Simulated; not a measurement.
# F6SnCu, r2SCAN +U: a self-consistent calculation at fixed positions

Program: an electronic-structure code (development build), plane waves with its own PAW datasets. The cell matches entry 8103869 of the Crystallography Open Database, at 0.972 times its volume per atom.

## Input

Lengths are in Å, energies in eV and positions fractional. Keys for the starting density, mixing and convergence are left out.

```yaml
crystal:
  lattice:
    - [5.45175691, 0.0, 0.0]
    - [-2.24318546, 4.53277476, 0.0]
    - [-0.22924524, -3.04066961, 4.22936661]
  atoms:
    - { symbol: F, position: [0.748, 0.118, 0.871] }
    - { symbol: F, position: [0.252, 0.882, 0.129] }
    - { symbol: F, position: [0.737, 0.876, 0.266] }
    - { symbol: F, position: [0.263, 0.124, 0.734] }
    - { symbol: Sn, position: [0.5, 0.0, 0.5] }
    - { symbol: Cu, position: [0.0, 0.0, 0.0] }
    - { symbol: F, position: [0.25, 0.497, 0.364] }
    - { symbol: F, position: [0.75, 0.503, 0.636] }
kpoints:
  mp_grid: { grid: [4, 5, 4], shift: [0.5, 0.0, 0.0] }
magnetization:
  spin_polarized: true
scf:
  occupations: { method: fermi_dirac }
hamiltonian:
  pseudopotentials: { kind: paw }
  xc: r2scan
  hubbard:
    projectors: all-electron-ortho-atomic
    sites: [{ species: Cu, l: d, u_eff: 6.85 }]
basis:
  ecutwfc: 500
```

## Result

- Free energy: -17529.2662 eV per cell, -2191.1583 eV per atom (its zero depends on the PAW datasets)
- Energy extrapolated to zero smearing: -17529.2662 eV per cell
- Valence electrons: 75
- k-points at the start of the run: 40
- Spin: collinear
- Total spin moment of the cell: about 1.0 μB

Electrons near each atom are the smooth valence density's integral over a sphere (radii in Å: F 0.96, Sn 1.40, Cu 1.40). The spheres may overlap, only waves up to 11 Å⁻¹ are summed, and the values aren't ionic charges. The spin moments are the program's own, from other spheres that don't overlap.

| Atom | Electrons | Spin moment, μB |
|---|---|---|
| F 1 | 6.80 | 0.02 |
| F 2 | 6.80 | 0.02 |
| F 3 | 6.79 | 0.00 |
| F 4 | 6.79 | 0.00 |
| Sn 5 | 13.11 | 0.00 |
| Cu 6 | 18.75 | 0.87 |
| F 7 | 6.80 | 0.03 |
| F 8 | 6.80 | 0.03 |

Eigenvalues of the Hubbard occupation matrices (spin up; spin down):

- Cu 6 3d: 0.99 0.99 0.99 1.00 1.00; 0.13 0.99 0.99 1.00 1.00

Long-wave Fourier components of the smooth valence density, as its integral over the cell times exp(-iG·r), in electrons:

| h k l | d, Å | Re | Im |
|---|---|---|---|
| 1 0 0 | 4.586 | 4.85 | 0.00 |
| 0 1 -1 | 4.275 | 5.06 | 0.00 |
| 0 0 1 | 4.229 | 5.27 | 0.00 |
| 1 -1 0 | 4.172 | 5.88 | 0.00 |
| 1 0 -1 | 3.838 | 30.8 | 0.00 |
| 0 1 0 | 3.680 | 30.0 | 0.00 |
| 1 -1 1 | 3.678 | 29.8 | 0.00 |
| 1 1 -1 | 2.767 | 18.0 | 0.00 |
| 2 -1 0 | 2.710 | 15.4 | 0.00 |
| 1 0 1 | 2.682 | 15.9 | 0.00 |
| 0 1 -2 | 2.604 | 8.93 | 0.00 |
| 1 -1 -1 | 2.558 | 4.98 | 0.00 |
| 1 -2 1 | 2.528 | 5.60 | 0.00 |
| 2 0 -1 | 2.391 | 8.20 | 0.00 |

This state isn't known to be the ground state.
